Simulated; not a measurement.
# Co2O2, LDA: a self-consistent calculation at fixed positions

Program: an electronic-structure code (development build), plane waves with its own PAW datasets. The cell is a known structure type with other elements put in, at an estimated volume. It was generated, and needn't be a real material.

## Input

Lengths are in Å, energies in eV and positions fractional. Keys for the starting density, mixing and convergence are left out.

```yaml
crystal:
  lattice:
    - [2.851528, 0.0, 0.0]
    - [0.0, 2.851528, 0.0]
    - [0.0, 0.0, 5.008935]
  atoms:
    - { symbol: Co, position: [0.5, 0.0, 0.0], spin: 2.99, spin_axis: [-0.67288, 0.28878, -0.68106] }
    - { symbol: Co, position: [0.0, 0.5, 0.5], spin: 2.99, spin_axis: [-0.23374, 0.01668, 0.97215] }
    - { symbol: O, position: [0.0, 0.0, 0.25] }
    - { symbol: O, position: [0.0, 0.0, 0.75] }
kpoints:
  mp_grid: { grid: [6, 6, 4], shift: [0.5, 0.5, 0.0] }
magnetization:
  noncollinear: true
  spin_orbit: false
scf:
  occupations: { method: fermi_dirac, width: 0.0823 }
hamiltonian:
  pseudopotentials: { kind: paw }
  xc: lda
basis:
  ecutwfc: 420
```

## Result

The moments were held by a constraint that the input above leaves out: spin_locking {"lock_directions": true}.

- Free energy: -11234.2435 eV per cell, -2808.5609 eV per atom (its zero depends on the PAW datasets)
- Energy extrapolated to zero smearing: -11234.1722 eV per cell
- Valence electrons: 46
- k-points at the start of the run: 18
- Spin: spinor wavefunctions
- Total spin moment of the cell: about (-0.7, 0.2, 0.2) μB

Electrons near each atom are the smooth valence density's integral over a sphere (radii in Å: Co 1.39, O 0.95). The spheres may overlap, only waves up to 11 Å⁻¹ are summed, and the values aren't ionic charges. The spin moments are the program's own, under a smooth weight round each atom that overlaps its neighbours', so an atom can show some of a neighbour's spin and they needn't add up to the total.

| Atom | Electrons | Spin moment (x, y, z), μB |
|---|---|---|
| Co 1 | 17.33 | -0.49, 0.21, -0.48 |
| Co 2 | 17.33 | -0.18, 0.02, 0.69 |
| O 3 | 5.69 | -0.08, 0.03, 0.03 |
| O 4 | 5.69 | -0.08, 0.03, 0.03 |

Long-wave Fourier components of the smooth valence density, as its integral over the cell times exp(-iG·r), in electrons:

| h k l | d, Å | Re | Im |
|---|---|---|---|
| 0 1 0 | 2.852 | 8.39 | 0.00 |
| 1 0 0 | 2.852 | 8.39 | 0.00 |
| 0 0 2 | 2.505 | 15.0 | 0.00 |
| 0 1 1 | 2.478 | 22.5 | 0.00 |
| 0 1 -1 | 2.478 | 22.5 | 0.00 |
| 1 0 1 | 2.478 | -22.5 | 0.00 |
| 1 0 -1 | 2.478 | -22.5 | 0.00 |
| 1 1 0 | 2.016 | -13.3 | 0.00 |
| 1 -1 0 | 2.016 | -13.3 | 0.00 |
| 0 1 2 | 1.882 | -5.47 | 0.00 |
| 0 1 -2 | 1.882 | -5.47 | 0.00 |
| 1 0 2 | 1.882 | -5.47 | 0.00 |
| 1 0 -2 | 1.882 | -5.47 | 0.00 |
| 1 1 2 | 1.571 | -18.9 | 0.00 |
